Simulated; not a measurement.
# Mn3SnGe4Ho4, PBE: a self-consistent calculation at fixed positions

Program: an electronic-structure code (development build), plane waves with its own PAW datasets. The cell is a crystal's, with a point defect. It was generated, and needn't be a real material.

## Input

Lengths are in Å, energies in eV and positions fractional. Keys for the starting density, mixing and convergence are left out.

```yaml
crystal:
  lattice:
    - [6.887525, -0.015467, 0.011417]
    - [-0.00902, 4.000596, 0.024396]
    - [0.013244, 0.04853, 7.959036]
  atoms:
    - { symbol: Mn, position: [0.167038, 0.246375, 0.054958] }
    - { symbol: Mn, position: [0.365883, 0.763406, 0.543248] }
    - { symbol: Mn, position: [0.647407, 0.21528, 0.445738] }
    - { symbol: Sn, position: [0.835567, 0.747755, 0.943447] }
    - { symbol: Ge, position: [0.27497, 0.256979, 0.363623] }
    - { symbol: Ge, position: [0.232434, 0.736314, 0.851903] }
    - { symbol: Ge, position: [0.760226, 0.28275, 0.136864] }
    - { symbol: Ge, position: [0.725452, 0.756867, 0.624273] }
    - { symbol: Ho, position: [0.031615, 0.234476, 0.675931] }
    - { symbol: Ho, position: [0.491318, 0.777431, 0.189288] }
    - { symbol: Ho, position: [0.532709, 0.264319, 0.829122] }
    - { symbol: Ho, position: [0.97429, 0.789494, 0.323815] }
kpoints:
  mp_grid: { grid: [3, 5, 3], shift: [0.0, 0.5, 0.0] }
magnetization:
  spin_polarized: false
scf:
  occupations: { method: fermi_dirac }
  lower_state_search: "off"
hamiltonian:
  pseudopotentials: { kind: paw }
  xc: pbe
basis:
  ecutwfc: 420
```

## Result

- Free energy: -80170.6234 eV per cell, -6680.8853 eV per atom (its zero depends on the PAW datasets)
- Energy extrapolated to zero smearing: -80169.2325 eV per cell
- Valence electrons: 199
- k-points at the start of the run: 23
- Spin: not polarised

Electrons near each atom are the smooth valence density's integral over a sphere (radii in Å: Mn 1.40, Sn 1.40, Ge 1.40, Ho 1.40). The spheres may overlap, only waves up to 11 Å⁻¹ are summed, and the values aren't ionic charges.

| Atom | Electrons |
|---|---|
| Mn 1 | 14.40 |
| Mn 2 | 14.52 |
| Mn 3 | 14.56 |
| Sn 4 | 12.61 |
| Ge 5 | 13.23 |
| Ge 6 | 13.17 |
| Ge 7 | 13.36 |
| Ge 8 | 13.30 |
| Ho 9 | 19.07 |
| Ho 10 | 19.15 |
| Ho 11 | 19.10 |
| Ho 12 | 19.06 |

Long-wave Fourier components of the smooth valence density, as its integral over the cell times exp(-iG·r), in electrons:

| h k l | d, Å | Re | Im |
|---|---|---|---|
| 0 0 1 | 7.959 | -4.17 | -2.39 |
| 1 0 0 | 6.887 | -6.32 | 1.48 |
| 1 0 1 | 5.217 | 2.67 | 1.42 |
| 1 0 -1 | 5.199 | -1.03 | -2.15 |
| 0 1 0 | 4.000 | 7.37 | -2.24 |
| 0 0 2 | 3.979 | -9.23 | 2.08 |
| 0 1 1 | 3.592 | 0.62 | -9.83 |
| 0 1 -1 | 3.557 | -14.9 | -0.31 |
| 1 -1 0 | 3.466 | 3.41 | 2.18 |
| 1 1 0 | 3.452 | -0.36 | -1.23 |
| 1 0 2 | 3.451 | 9.23 | -1.94 |
| 2 0 0 | 3.444 | 1.10 | -7.68 |
| 1 0 -2 | 3.441 | -15.0 | 2.79 |
| 1 -1 -1 | 3.188 | 2.72 | -4.34 |

This state isn't known to be the ground state.
